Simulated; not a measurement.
# Pt4Zr4Ge4, r2SCAN: a self-consistent calculation at fixed positions

Program: an electronic-structure code (development build), plane waves with its own PAW datasets. The cell is a known structure type with other elements put in, at an estimated volume, with no exact symmetry. It was generated, and needn't be a real material.

## Input

Lengths are in Å, energies in eV and positions fractional. Keys for the starting density, mixing and convergence are left out.

```yaml
crystal:
  lattice:
    - [6.50117711, 0.00805746, -0.00028918]
    - [0.00481053, 3.9371198, 0.0300118]
    - [-0.00033281, 0.05786641, 7.63144013]
  atoms:
    - { symbol: Pt, position: [0.139308, 0.265295, 0.063525] }
    - { symbol: Pt, position: [0.364638, 0.747918, 0.567805] }
    - { symbol: Pt, position: [0.653992, 0.266944, 0.436337] }
    - { symbol: Pt, position: [0.850736, 0.742912, 0.93294] }
    - { symbol: Zr, position: [0.02148, 0.237316, 0.687081] }
    - { symbol: Zr, position: [0.48613, 0.742042, 0.182707] }
    - { symbol: Zr, position: [0.522384, 0.265631, 0.81784] }
    - { symbol: Zr, position: [0.986566, 0.758635, 0.329177] }
    - { symbol: Ge, position: [0.24459, 0.245446, 0.355511] }
    - { symbol: Ge, position: [0.250961, 0.748695, 0.881337] }
    - { symbol: Ge, position: [0.767113, 0.220271, 0.11491] }
    - { symbol: Ge, position: [0.734112, 0.755737, 0.629993] }
kpoints:
  mp_grid: { grid: [3, 5, 3], shift: [0.5, 0.5, 0.0] }
magnetization:
  spin_polarized: false
scf:
  occupations: { method: fermi_dirac }
  lower_state_search: "off"
hamiltonian:
  pseudopotentials: { kind: paw }
  xc: r2scan
basis:
  ecutwfc: 500
```

## Result

- Free energy: -84150.5052 eV per cell, -7012.5421 eV per atom (its zero depends on the PAW datasets)
- Energy extrapolated to zero smearing: -84150.4726 eV per cell
- Valence electrons: 176
- k-points at the start of the run: 23
- Spin: not polarised

Electrons near each atom are the smooth valence density's integral over a sphere (radii in Å: Pt 1.40, Zr 1.40, Ge 1.40). The spheres may overlap, only waves up to 11 Å⁻¹ are summed, and the values aren't ionic charges.

| Atom | Electrons |
|---|---|
| Pt 1 | 17.41 |
| Pt 2 | 17.27 |
| Pt 3 | 17.28 |
| Pt 4 | 17.38 |
| Zr 5 | 10.05 |
| Zr 6 | 10.09 |
| Zr 7 | 10.14 |
| Zr 8 | 10.15 |
| Ge 9 | 13.62 |
| Ge 10 | 13.59 |
| Ge 11 | 13.66 |
| Ge 12 | 13.72 |

Long-wave Fourier components of the smooth valence density, as the integral over the cell of the density times exp(-iG·r), in electrons:

| h k l | d, Å | Re | Im |
|---|---|---|---|
| 0 0 1 | 7.631 | 2.02 | 0.64 |
| 1 0 0 | 6.501 | 0.53 | 1.68 |
| 1 0 -1 | 4.949 | 21.9 | 1.54 |
| 1 0 1 | 4.948 | 17.5 | -3.58 |
| 0 1 0 | 3.937 | -0.89 | 0.36 |
| 0 0 2 | 3.815 | 15.2 | 0.71 |
| 0 1 1 | 3.521 | -24.7 | -2.16 |
| 0 1 -1 | 3.477 | 24.5 | -0.65 |
| 1 1 0 | 3.371 | 1.77 | -2.75 |
| 1 -1 0 | 3.364 | 1.95 | 5.72 |
| 1 0 -2 | 3.291 | -10.2 | 1.42 |
| 1 0 2 | 3.290 | 11.6 | 5.28 |
| 2 0 0 | 3.251 | -26.2 | -1.41 |
| 1 1 1 | 3.099 | -4.68 | 3.04 |

This state isn't known to be the ground state.
